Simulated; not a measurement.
# S6Mg2Os, a composed functional: a self-consistent calculation at fixed positions

Program: an electronic-structure code (development build), plane waves with its own PAW datasets. The cell is disordered. It was generated, and needn't be a real material.

## Input

Lengths are in Å, energies in eV and positions fractional. Keys for the starting density, mixing and convergence are left out.

```yaml
crystal:
  lattice:
    - [4.205344, 0.177494, -0.424029]
    - [0.00058, 4.814977, -0.280008]
    - [0.39373, 0.055533, 4.375599]
  atoms:
    - { symbol: S, position: [0.201433, 0.931509, 0.928648] }
    - { symbol: S, position: [0.742156, 0.815932, 0.355426] }
    - { symbol: S, position: [0.253152, 0.510562, 0.990723] }
    - { symbol: S, position: [0.944355, 0.532504, 0.628885] }
    - { symbol: S, position: [0.639394, 0.736964, 0.915957] }
    - { symbol: S, position: [0.394589, 0.612704, 0.545491] }
    - { symbol: Mg, position: [0.658206, 0.150269, 0.711475] }
    - { symbol: Mg, position: [0.69809, 0.359224, 0.219636] }
    - { symbol: Os, position: [0.158764, 0.097593, 0.428442] }
kpoints:
  mp_grid: { grid: [4, 4, 4], shift: [0.5, 0.5, 0.0] }
magnetization:
  spin_polarized: false
scf:
  occupations: { method: fermi_dirac, width: 0.0311 }
  lower_state_search: "off"
hamiltonian:
  pseudopotentials: { kind: paw }
  xc: { exchange: { rpw86: 0.47, b88: 0.53 }, correlation: pbe }
total_charge: 1
basis:
  ecutwfc: 420
```

## Result

- Free energy: -20758.3390 eV per cell, -2306.4821 eV per atom (its zero depends on the PAW datasets)
- Energy extrapolated to zero smearing: -20758.3344 eV per cell
- Valence electrons: 71
- k-points at the start of the run: 32
- Spin: not polarised

Electrons near each atom are the smooth valence density's integral over a sphere (radii in Å: S 1.32, Mg 1.40, Os 1.40). The spheres may overlap, only waves up to 11 Å⁻¹ are summed, and the values aren't ionic charges.

| Atom | Electrons |
|---|---|
| S 1 | 6.34 |
| S 2 | 6.74 |
| S 3 | 6.51 |
| S 4 | 7.01 |
| S 5 | 7.17 |
| S 6 | 6.92 |
| Mg 7 | 10.36 |
| Mg 8 | 10.45 |
| Os 9 | 15.47 |

Long-wave Fourier components of the smooth valence density, as its integral over the cell times exp(-iG·r), in electrons:

| h k l | d, Å | Re | Im |
|---|---|---|---|
| 0 1 0 | 4.813 | 3.48 | -6.82 |
| 0 0 1 | 4.389 | -9.41 | -0.49 |
| 1 0 0 | 4.225 | -1.66 | 2.85 |
| 0 1 -1 | 3.318 | -3.41 | 3.04 |
| 1 1 0 | 3.253 | 6.58 | -6.35 |
| 0 1 1 | 3.173 | -9.57 | 8.02 |
| 1 -1 0 | 3.103 | 0.23 | -5.23 |
| 1 0 -1 | 3.056 | -4.03 | 5.86 |
| 1 0 1 | 3.032 | -4.92 | -0.04 |
| 1 1 -1 | 2.660 | 11.4 | 7.78 |
| 1 1 1 | 2.569 | -8.17 | 1.06 |
| 1 -1 1 | 2.562 | -10.6 | -6.80 |
| 1 -1 -1 | 2.507 | 1.51 | 8.49 |
| 0 2 0 | 2.406 | 0.97 | -6.67 |

This state isn't known to be the ground state.
